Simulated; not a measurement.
# AsICa2P, r2SCAN: a self-consistent calculation at fixed positions

Program: an electronic-structure code (development build), plane waves with its own PAW datasets. The cell is a crystal's, with a point defect. It was generated, and needn't be a real material.

## Input

Lengths are in Å, energies in eV and positions fractional. Keys for the starting density, mixing and convergence are left out.

```yaml
crystal:
  lattice:
    - [2.237868, 3.874261, -0.000881]
    - [-2.236616, 3.873538, -0.002287]
    - [-2.234657, 1.287845, 7.550502]
  atoms:
    - { symbol: As, position: [0.524877, 0.998769, 0.499858] }
    - { symbol: I, position: [0.014587, 0.97407, 0.999333] }
    - { symbol: Ca, position: [0.227382, 0.525932, 0.688969] }
    - { symbol: Ca, position: [0.783139, 0.469086, 0.308164] }
    - { symbol: P, position: [0.5763, 0.763771, 0.862357] }
kpoints:
  mp_grid: { grid: [5, 5, 3], shift: [0.0, 0.5, 0.5] }
magnetization:
  spin_polarized: false
scf:
  occupations: { method: fermi_dirac }
  lower_state_search: "off"
hamiltonian:
  pseudopotentials: { kind: paw }
  xc: r2scan
basis:
  ecutwfc: 500
```

## Result

- Free energy: -16797.7194 eV per cell, -3359.5439 eV per atom (its zero depends on the PAW datasets)
- Energy extrapolated to zero smearing: -16797.6760 eV per cell
- Valence electrons: 57
- k-points at the start of the run: 38
- Spin: not polarised

Electrons near each atom are the smooth valence density's integral over a sphere (radii in Å: As 1.40, I 1.40, Ca 1.40, P 1.39). The spheres may overlap, only waves up to 11 Å⁻¹ are summed, and the values aren't ionic charges.

| Atom | Electrons |
|---|---|
| As 1 | 14.18 |
| I 2 | 15.14 |
| Ca 3 | 8.53 |
| Ca 4 | 8.38 |
| P 5 | 4.49 |

Long-wave Fourier components of the smooth valence density, as its integral over the cell times exp(-iG·r), in electrons:

| h k l | d, Å | Re | Im |
|---|---|---|---|
| 0 0 1 | 7.552 | -2.31 | 3.31 |
| 1 0 0 | 3.820 | 0.29 | 1.78 |
| 1 1 0 | 3.819 | -0.94 | 0.40 |
| 0 1 1 | 3.818 | 0.91 | 3.81 |
| 0 0 2 | 3.776 | 13.6 | 2.61 |
| 0 1 0 | 3.667 | 10.5 | 4.31 |
| 1 0 -1 | 3.667 | 9.63 | 0.16 |
| 1 1 1 | 3.665 | 11.7 | -3.11 |
| 1 1 -1 | 3.199 | 30.0 | -1.48 |
| 1 0 1 | 3.199 | 29.2 | -3.66 |
| 0 1 2 | 3.196 | 28.9 | 2.13 |
| 0 1 -1 | 2.946 | 6.99 | 2.56 |
| 1 0 -2 | 2.945 | 7.14 | 1.82 |
| 1 1 2 | 2.943 | 9.07 | 1.56 |

This state isn't known to be the ground state.
